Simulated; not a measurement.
# HgF6Pd, PBE with spin-orbit coupling: a self-consistent calculation at fixed positions

Program: an electronic-structure code (development build), plane waves with its own PAW datasets. The cell is a known structure type with other elements put in, at an estimated volume. It was generated, and needn't be a real material.

## Input

Lengths are in Å, energies in eV and positions fractional. Keys for the starting density, mixing and convergence are left out.

```yaml
crystal:
  lattice:
    - [4.928052, 0.0, 0.0]
    - [-0.472336, 4.905363, 0.0]
    - [-0.472336, -0.519997, 4.877725]
  atoms:
    - { symbol: Hg, position: [0.5, 0.5, 0.5] }
    - { symbol: F, position: [0.6789, 0.8036, 0.0813] }
    - { symbol: F, position: [0.0813, 0.6789, 0.8036] }
    - { symbol: F, position: [0.8036, 0.0813, 0.6789] }
    - { symbol: F, position: [0.3211, 0.1964, 0.9187] }
    - { symbol: F, position: [0.9187, 0.3211, 0.1964] }
    - { symbol: F, position: [0.1964, 0.9187, 0.3211] }
    - { symbol: Pd, position: [0.0, 0.0, 0.0], spin: 1, spin_axis: [-0.09585, -0.10552, 0.98979] }
kpoints:
  mp_grid: { grid: [4, 4, 4], shift: [0.5, 0.5, 0.5] }
magnetization:
  noncollinear: true
  spin_orbit: true
scf:
  occupations: { method: fermi_dirac }
hamiltonian:
  pseudopotentials: { kind: paw_fr }
  xc: pbe
basis:
  ecutwfc: 420
```

## Result

- Free energy: -25671.6521 eV per cell, -3208.9565 eV per atom (its zero depends on the PAW datasets)
- Energy extrapolated to zero smearing: -25671.6244 eV per cell
- Valence electrons: 80
- k-points at the start of the run: 32
- Spin: spinor wavefunctions, with every site's spin moment under 0.01 μB

Electrons near each atom are the smooth valence density's integral over a sphere (radii in Å: Hg 1.40, F 0.96, Pd 1.40). The spheres may overlap, only waves up to 11 Å⁻¹ are summed, and the values aren't ionic charges.

| Atom | Electrons |
|---|---|
| Hg 1 | 18.02 |
| F 2 | 6.66 |
| F 3 | 6.66 |
| F 4 | 6.66 |
| F 5 | 6.66 |
| F 6 | 6.66 |
| F 7 | 6.66 |
| Pd 8 | 18.54 |

Long-wave Fourier components of the smooth valence density, as its integral over the cell times exp(-iG·r), in electrons:

| h k l | d, Å | Re | Im |
|---|---|---|---|
| 0 0 1 | 4.878 | 8.33 | 0.00 |
| 1 0 0 | 4.878 | 8.33 | 0.00 |
| 0 1 0 | 4.878 | 8.33 | 0.00 |
| 1 0 -1 | 3.648 | 23.6 | 0.00 |
| 1 -1 0 | 3.648 | 23.6 | 0.00 |
| 0 1 -1 | 3.648 | 23.6 | 0.00 |
| 0 1 1 | 3.280 | 23.2 | 0.00 |
| 1 0 1 | 3.280 | 23.2 | 0.00 |
| 1 1 0 | 3.280 | 23.2 | 0.00 |
| 1 -1 -1 | 2.921 | 3.34 | 0.00 |
| 1 -1 1 | 2.921 | 3.34 | 0.00 |
| 1 1 -1 | 2.921 | 3.34 | 0.00 |
| 1 1 1 | 2.558 | -28.1 | 0.00 |
| 0 0 2 | 2.439 | 11.2 | 0.00 |

This state isn't known to be the ground state.
